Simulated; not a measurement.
# Sr2Cl2F2, HSE06: a self-consistent calculation at fixed positions

Program: an electronic-structure code (development build), plane waves with its own PAW datasets. The cell is a known structure type with other elements put in, at an estimated volume. It was generated, and needn't be a real material.

## Input

Lengths are in Å, energies in eV and positions fractional. Keys for the starting density, mixing and convergence are left out.

```yaml
crystal:
  lattice:
    - [3.959374, 0.0, 0.0]
    - [0.0, 3.959374, 0.0]
    - [0.0, 0.0, 6.932463]
  atoms:
    - { symbol: Sr, position: [0.25, 0.25, 0.1962] }
    - { symbol: Sr, position: [0.75, 0.75, 0.8038] }
    - { symbol: Cl, position: [0.25, 0.25, 0.6432] }
    - { symbol: Cl, position: [0.75, 0.75, 0.3568] }
    - { symbol: F, position: [0.75, 0.25, 0.0] }
    - { symbol: F, position: [0.25, 0.75, 0.0] }
kpoints:
  mp_grid: { grid: [3, 3, 2], shift: [0, 0, 0] }
magnetization:
  spin_polarized: false
scf:
  occupations: { method: fermi_dirac }
hamiltonian:
  pseudopotentials: { kind: paw }
  xc: hse06
basis:
  ecutwfc: 420
```

## Result

The hybrid ran on the mesh above. Its free energy and density were then corrected to a 5×5×3 mesh, by adding the change that a PBE run showed between the two meshes.

- Free energy: -10884.3990 eV per cell, -1814.0665 eV per atom (its zero depends on the PAW datasets)
- Valence electrons: 48
- k-points at the start of the run: 6
- Spin: not polarised

Electrons near each atom are the smooth valence density's integral over a sphere (radii in Å: Sr 1.40, Cl 1.28, F 0.96). The spheres may overlap, only waves up to 11 Å⁻¹ are summed, and the values aren't ionic charges.

| Atom | Electrons |
|---|---|
| Sr 1 | 8.08 |
| Sr 2 | 8.08 |
| Cl 3 | 6.31 |
| Cl 4 | 6.31 |
| F 5 | 6.80 |
| F 6 | 6.80 |

Long-wave Fourier components of the smooth valence density, as its integral over the cell times exp(-iG·r), in electrons:

| h k l | d, Å | Re | Im |
|---|---|---|---|
| 0 0 1 | 6.933 | 11.3 | 0.00 |
| 0 0 2 | 3.466 | 1.46 | 0.00 |
| 0 1 1 | 3.438 | -3.52 | 0.00 |
| 0 1 -1 | 3.438 | 3.52 | 0.00 |
| 1 0 1 | 3.438 | -3.52 | 0.00 |
| 1 0 -1 | 3.438 | 3.52 | 0.00 |
| 1 1 0 | 2.800 | -4.27 | 0.00 |
| 1 -1 0 | 2.800 | 4.27 | 0.00 |
| 0 1 2 | 2.608 | -10.3 | 0.00 |
| 0 1 -2 | 2.608 | 10.3 | 0.00 |
| 1 0 2 | 2.608 | -10.3 | 0.00 |
| 1 0 -2 | 2.608 | 10.3 | 0.00 |
| 1 1 1 | 2.596 | 11.1 | 0.00 |
| 1 1 -1 | 2.596 | 11.1 | 0.00 |

This state isn't known to be the ground state.
